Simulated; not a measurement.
# MoSi2, r2SCAN: a self-consistent calculation at fixed positions

Program: an electronic-structure code (development build), plane waves with its own PAW datasets. The cell is a known structure type with other elements put in, at an estimated volume. It was generated, and needn't be a real material.

## Input

Lengths are in Å, energies in eV and positions fractional. Keys for the starting density, mixing and convergence are left out.

```yaml
crystal:
  lattice:
    - [3.55169792, 0.0, 0.0]
    - [-1.77584946, 3.07586128, 0.0]
    - [0.0, 0.0, 3.9362771]
  atoms:
    - { symbol: Mo, position: [0.0, 0.0, 0.0] }
    - { symbol: Si, position: [0.3333, 0.6667, 0.5] }
    - { symbol: Si, position: [0.6666, 0.3333, 0.5] }
kpoints:
  mp_grid: { grid: [6, 6, 5], shift: [0.0, 0.0, 0.5] }
magnetization:
  spin_polarized: false
scf:
  occupations: { method: fermi_dirac }
  lower_state_search: "off"
hamiltonian:
  pseudopotentials: { kind: paw }
  xc: r2scan
basis:
  ecutwfc: 500
```

## Result

- Free energy: -6242.1036 eV per cell, -2080.7012 eV per atom (its zero depends on the PAW datasets)
- Energy extrapolated to zero smearing: -6242.0627 eV per cell
- Valence electrons: 22
- k-points at the start of the run: 39
- Spin: not polarised

Electrons near each atom are the smooth valence density's integral over a sphere (radii in Å: Mo 1.40, Si 1.40). The spheres may overlap, only waves up to 11 Å⁻¹ are summed, and the values aren't ionic charges.

| Atom | Electrons |
|---|---|
| Mo 1 | 12.52 |
| Si 2 | 4.46 |
| Si 3 | 4.46 |

Long-wave Fourier components of the smooth valence density, as its integral over the cell times exp(-iG·r), in electrons:

| h k l | d, Å | Re | Im |
|---|---|---|---|
| 0 0 1 | 3.936 | 5.77 | 0.00 |
| 0 1 0 | 3.076 | 6.74 | 0.00 |
| 1 0 0 | 3.076 | 6.74 | 0.00 |
| 1 -1 0 | 3.076 | 6.74 | 0.00 |
| 0 1 1 | 2.424 | 6.40 | 0.00 |
| 0 1 -1 | 2.424 | 6.40 | 0.00 |
| 1 0 1 | 2.424 | 6.41 | 0.00 |
| 1 0 -1 | 2.424 | 6.41 | 0.00 |
| 1 -1 1 | 2.424 | 6.41 | 0.00 |
| 1 -1 -1 | 2.424 | 6.41 | 0.00 |
| 0 0 2 | 1.968 | 4.27 | 0.00 |
| 1 1 0 | 1.776 | 3.12 | 0.00 |
| 1 -2 0 | 1.776 | 3.12 | 0.00 |
| 2 -1 0 | 1.776 | 3.12 | 0.00 |

This state isn't known to be the ground state.
